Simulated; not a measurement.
# MoP, PBE +U: a self-consistent calculation at fixed positions

Program: an electronic-structure code (development build), plane waves with its own PAW datasets. The cell is a known structure type with other elements put in, at an estimated volume. It was generated, and needn't be a real material.

## Input

Lengths are in Å, energies in eV and positions fractional. Keys for the starting density, mixing and convergence are left out.

```yaml
crystal:
  lattice:
    - [0.0, 2.648937, 2.648937]
    - [2.648937, 0.0, 2.648937]
    - [2.648937, 2.648937, 0.0]
  atoms:
    - { symbol: Mo, position: [0.0, 0.0, 0.0], spin: 3.0 }
    - { symbol: P, position: [0.5, 0.5, 0.5] }
kpoints:
  mp_grid: { grid: [6, 6, 6], shift: [0.0, 0.0, 0.0] }
magnetization:
  spin_polarized: true
scf:
  occupations: { method: fermi_dirac, width: 0.0135 }
hamiltonian:
  pseudopotentials: { kind: paw }
  xc: pbe
  hubbard:
    projectors: all-electron-ortho-atomic
    sites: [{ species: Mo, l: d, u_eff: 3.44 }]
basis:
  ecutwfc: 420
```

## Result

- Free energy: -5708.3277 eV per cell, -2854.1639 eV per atom (its zero depends on the PAW datasets)
- Energy extrapolated to zero smearing: -5708.3276 eV per cell
- Valence electrons: 19
- k-points at the start of the run: 16
- Spin: collinear
- Total spin moment of the cell: about 2.9 μB

Electrons near each atom are the smooth valence density's integral over a sphere (radii in Å: Mo 1.40, P 1.39). The spheres may overlap, only waves up to 11 Å⁻¹ are summed, and the values aren't ionic charges. The spin moments are the program's own, from other spheres that don't overlap.

| Atom | Electrons | Spin moment, μB |
|---|---|---|
| Mo 1 | 12.41 | 2.43 |
| P 2 | 4.68 | -0.18 |

Eigenvalues of the Hubbard occupation matrices (spin up; spin down):

- Mo 1 4d: 0.57 0.57 0.97 0.97 0.97; 0.10 0.10 0.10 0.31 0.31

Long-wave Fourier components of the smooth valence density, as its integral over the cell times exp(-iG·r), in electrons:

| h k l | d, Å | Re | Im |
|---|---|---|---|
| 0 0 1 | 3.059 | 5.98 | 0.00 |
| 0 1 0 | 3.059 | 5.98 | 0.00 |
| 1 0 0 | 3.059 | 5.98 | 0.00 |
| 1 1 1 | 3.059 | 5.98 | 0.00 |
| 0 1 1 | 2.649 | 7.97 | 0.00 |
| 1 0 1 | 2.649 | 7.97 | 0.00 |
| 1 1 0 | 2.649 | 7.97 | 0.00 |
| 0 1 -1 | 1.873 | 4.04 | 0.00 |
| 1 0 -1 | 1.873 | 4.04 | 0.00 |
| 1 1 2 | 1.873 | 4.04 | 0.00 |
| 1 2 1 | 1.873 | 4.04 | 0.00 |
| 1 -1 0 | 1.873 | 4.04 | 0.00 |
| 2 1 1 | 1.873 | 4.04 | 0.00 |
| 0 1 2 | 1.597 | 2.83 | 0.00 |

This state isn't known to be the ground state.
